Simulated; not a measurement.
# Pd4S8, PBE: a self-consistent calculation at fixed positions

Program: an electronic-structure code (development build), plane waves with its own PAW datasets. The cell is a known structure type with other elements put in, then strained and with its atoms displaced. It was generated, and needn't be a real material.

## Input

Lengths are in Å, energies in eV and positions fractional. Keys for the starting density, mixing and convergence are left out.

```yaml
crystal:
  lattice:
    - [5.301122, 0.007866, -0.03603]
    - [0.007976, 5.337023, 0.027436]
    - [-0.048314, 0.036282, 7.081853]
  atoms:
    - { symbol: Pd, position: [0.98767, 0.966393, 0.985748] }
    - { symbol: Pd, position: [0.525694, 0.020553, 0.478339] }
    - { symbol: Pd, position: [0.484044, 0.545555, 0.004298] }
    - { symbol: Pd, position: [0.95967, 0.529357, 0.477994] }
    - { symbol: S, position: [0.363937, 0.40329, 0.38887] }
    - { symbol: S, position: [0.076948, 0.606917, 0.899015] }
    - { symbol: S, position: [0.901164, 0.087674, 0.622845] }
    - { symbol: S, position: [0.584521, 0.869018, 0.101582] }
    - { symbol: S, position: [0.630242, 0.583616, 0.620507] }
    - { symbol: S, position: [0.948989, 0.371125, 0.096914] }
    - { symbol: S, position: [0.066583, 0.874467, 0.423577] }
    - { symbol: S, position: [0.363007, 0.138237, 0.940394] }
kpoints:
  mp_grid: { grid: [4, 4, 3], shift: [0.5, 0.5, 0.5] }
magnetization:
  spin_polarized: false
scf:
  occupations: { method: fermi_dirac }
  lower_state_search: "off"
hamiltonian:
  pseudopotentials: { kind: paw }
  xc: pbe
basis:
  ecutwfc: 420
```

## Result

- Free energy: -35104.6979 eV per cell, -2925.3915 eV per atom (its zero depends on the PAW datasets)
- Energy extrapolated to zero smearing: -35104.6400 eV per cell
- Valence electrons: 120
- k-points at the start of the run: 24
- Spin: not polarised

Electrons near each atom are the smooth valence density's integral over a sphere (radii in Å: Pd 1.40, S 1.32). The spheres may overlap, only waves up to 11 Å⁻¹ are summed, and the values aren't ionic charges.

| Atom | Electrons |
|---|---|
| Pd 1 | 17.91 |
| Pd 2 | 17.42 |
| Pd 3 | 17.93 |
| Pd 4 | 18.14 |
| S 5 | 5.39 |
| S 6 | 5.93 |
| S 7 | 5.60 |
| S 8 | 6.04 |
| S 9 | 5.57 |
| S 10 | 5.58 |
| S 11 | 6.01 |
| S 12 | 5.61 |

Long-wave Fourier components of the smooth valence density, as its integral over the cell times exp(-iG·r), in electrons:

| h k l | d, Å | Re | Im |
|---|---|---|---|
| 0 0 1 | 7.081 | 1.51 | -3.12 |
| 0 1 0 | 5.337 | -0.78 | 8.39 |
| 1 0 0 | 5.301 | 2.79 | 4.84 |
| 0 1 1 | 4.283 | -0.40 | 6.25 |
| 1 0 -1 | 4.271 | 0.95 | -10.9 |
| 0 1 -1 | 4.241 | 0.34 | 3.19 |
| 1 0 1 | 4.216 | -1.95 | -4.76 |
| 1 1 0 | 3.767 | -2.08 | 4.95 |
| 1 -1 0 | 3.755 | 2.80 | -1.29 |
| 0 0 2 | 3.541 | 58.8 | 7.14 |
| 1 -1 -1 | 3.341 | 35.5 | 4.10 |
| 1 1 -1 | 3.329 | 35.5 | -9.15 |
| 1 1 1 | 3.322 | 36.7 | 2.16 |
| 1 -1 1 | 3.295 | 38.1 | 13.4 |

This state isn't known to be the ground state.
